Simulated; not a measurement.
# Rb3F6Bi, PBE: a self-consistent calculation at fixed positions

Program: an electronic-structure code (development build), plane waves with its own PAW datasets. The cell is a known structure type with other elements put in, then strained and with its atoms displaced. It was generated, and needn't be a real material.

## Input

Lengths are in Å, energies in eV and positions fractional. Keys for the starting density, mixing and convergence are left out.

```yaml
crystal:
  lattice:
    - [0.001199, 6.50256, 0.022448]
    - [6.471711, 0.001199, -0.020871]
    - [3.251525, 3.235671, -4.633913]
  atoms:
    - { symbol: Rb, position: [0.463045, 0.489614, 0.033523] }
    - { symbol: F, position: [0.24817, 0.218738, 0.56241] }
    - { symbol: F, position: [0.813809, 0.765393, 0.434562] }
    - { symbol: Rb, position: [0.755767, 0.212594, 0.519222] }
    - { symbol: Rb, position: [0.2605, 0.763802, 0.493188] }
    - { symbol: F, position: [0.973969, 0.254662, 0.042012] }
    - { symbol: F, position: [0.305787, 0.031296, 0.973095] }
    - { symbol: F, position: [0.027582, 0.750243, 0.958379] }
    - { symbol: F, position: [0.740759, 0.018759, 0.991573] }
    - { symbol: Bi, position: [0.004156, 0.98351, 0.991177] }
kpoints:
  mp_grid: { grid: [4, 4, 4], shift: [0.0, 0.5, 0.0] }
magnetization:
  spin_polarized: false
scf:
  occupations: { method: fermi_dirac }
  lower_state_search: "off"
hamiltonian:
  pseudopotentials: { kind: paw }
  xc: pbe
basis:
  ecutwfc: 420
```

## Result

- Free energy: -27044.5181 eV per cell, -2704.4518 eV per atom (its zero depends on the PAW datasets)
- Energy extrapolated to zero smearing: -27044.5131 eV per cell
- Valence electrons: 84
- k-points at the start of the run: 32
- Spin: not polarised

Electrons near each atom are the smooth valence density's integral over a sphere (radii in Å: Rb 1.40, F 0.96, Bi 1.40). The spheres may overlap, only waves up to 11 Å⁻¹ are summed, and the values aren't ionic charges.

| Atom | Electrons |
|---|---|
| Rb 1 | 7.48 |
| F 2 | 6.78 |
| F 3 | 6.74 |
| Rb 4 | 7.51 |
| Rb 5 | 7.48 |
| F 6 | 6.81 |
| F 7 | 6.82 |
| F 8 | 7.11 |
| F 9 | 6.97 |
| Bi 10 | 15.39 |

Long-wave Fourier components of the smooth valence density, as its integral over the cell times exp(-iG·r), in electrons:

| h k l | d, Å | Re | Im |
|---|---|---|---|
| 1 0 0 | 5.341 | 17.9 | -1.99 |
| 0 1 1 | 5.322 | 16.7 | 2.30 |
| 1 0 1 | 5.306 | 17.8 | -0.32 |
| 0 1 0 | 5.290 | 21.7 | -1.11 |
| 0 0 1 | 4.635 | 17.9 | 1.05 |
| 1 1 1 | 4.588 | 13.5 | 0.76 |
| 1 -1 0 | 4.586 | 12.7 | -2.00 |
| 1 -1 -1 | 3.275 | 4.33 | 2.18 |
| 1 1 0 | 3.261 | 10.3 | 4.49 |
| 1 1 2 | 3.260 | 6.14 | 1.93 |
| 2 0 1 | 3.251 | 33.6 | -2.58 |
| 1 -1 1 | 3.244 | 11.0 | 0.11 |
| 0 2 1 | 3.236 | 33.2 | 2.11 |
| 1 0 -1 | 2.798 | 5.64 | -0.36 |

This state isn't known to be the ground state.
